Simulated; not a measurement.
# CeSi6Cr6, r2SCAN: a self-consistent calculation at fixed positions

Program: an electronic-structure code (development build), plane waves with its own PAW datasets. The cell is a known structure type with other elements put in, then strained and with its atoms displaced. It was generated, and needn't be a real material.

## Input

Lengths are in Å, energies in eV and positions fractional. Keys for the starting density, mixing and convergence are left out.

```yaml
crystal:
  lattice:
    - [2.530441, 4.306228, 0.030173]
    - [-2.491247, 4.283599, -0.023525]
    - [0.086164, 0.006159, 8.219467]
  atoms:
    - { symbol: Ce, position: [0.996159, 0.996587, 0.999118] }
    - { symbol: Si, position: [0.343922, 0.329167, 0.501967] }
    - { symbol: Si, position: [0.667863, 0.667951, 0.50014] }
    - { symbol: Si, position: [0.316036, 0.330888, 0.990284] }
    - { symbol: Si, position: [0.673456, 0.668333, 0.997836] }
    - { symbol: Si, position: [0.996392, 0.001455, 0.345703] }
    - { symbol: Si, position: [0.996123, 0.990919, 0.663468] }
    - { symbol: Cr, position: [0.495722, 0.495564, 0.25075] }
    - { symbol: Cr, position: [0.50533, 0.00612, 0.257733] }
    - { symbol: Cr, position: [0.997536, 0.495626, 0.24967] }
    - { symbol: Cr, position: [0.993533, 0.500934, 0.741601] }
    - { symbol: Cr, position: [0.503165, 0.990903, 0.739511] }
    - { symbol: Cr, position: [0.502827, 0.499161, 0.737282] }
kpoints:
  mp_grid: { grid: [4, 4, 3], shift: [0.0, 0.5, 0.0] }
magnetization:
  spin_polarized: false
scf:
  occupations: { method: fermi_dirac }
  lower_state_search: standard
hamiltonian:
  pseudopotentials: { kind: paw }
  xc: r2scan
basis:
  ecutwfc: 500
```

## Result

- Free energy: -30722.2447 eV per cell, -2363.2496 eV per atom (its zero depends on the PAW datasets)
- Energy extrapolated to zero smearing: -30722.0884 eV per cell
- Valence electrons: 120
- k-points at the start of the run: 24
- Spin: not polarised

Electrons near each atom are the smooth valence density's integral over a sphere (radii in Å: Ce 1.40, Si 1.40, Cr 1.40). The spheres may overlap, only waves up to 11 Å⁻¹ are summed, and the values aren't ionic charges.

| Atom | Electrons |
|---|---|
| Ce 1 | 9.60 |
| Si 2 | 3.67 |
| Si 3 | 3.67 |
| Si 4 | 3.71 |
| Si 5 | 3.72 |
| Si 6 | 3.51 |
| Si 7 | 3.60 |
| Cr 8 | 13.88 |
| Cr 9 | 13.91 |
| Cr 10 | 13.88 |
| Cr 11 | 13.98 |
| Cr 12 | 14.00 |
| Cr 13 | 13.98 |

Long-wave Fourier components of the smooth valence density, as its integral over the cell times exp(-iG·r), in electrons:

| h k l | d, Å | Re | Im |
|---|---|---|---|
| 0 0 1 | 8.218 | 3.47 | 0.39 |
| 1 0 0 | 4.352 | -15.2 | 1.46 |
| 0 1 0 | 4.318 | -15.3 | -0.17 |
| 1 1 0 | 4.295 | -15.6 | 0.51 |
| 0 0 2 | 4.109 | -53.3 | -2.88 |
| 1 0 1 | 3.877 | 5.99 | -0.05 |
| 0 1 -1 | 3.850 | 6.37 | 0.07 |
| 1 0 -1 | 3.816 | 6.95 | -0.11 |
| 1 1 1 | 3.808 | 6.62 | 0.07 |
| 1 1 -1 | 3.804 | 3.36 | 0.12 |
| 0 1 1 | 3.795 | 2.99 | 0.11 |
| 1 0 2 | 3.017 | 20.5 | -0.09 |
| 0 1 -2 | 3.003 | 20.1 | -1.78 |
| 1 1 2 | 2.971 | 19.8 | 0.09 |

This state isn't known to be the ground state.
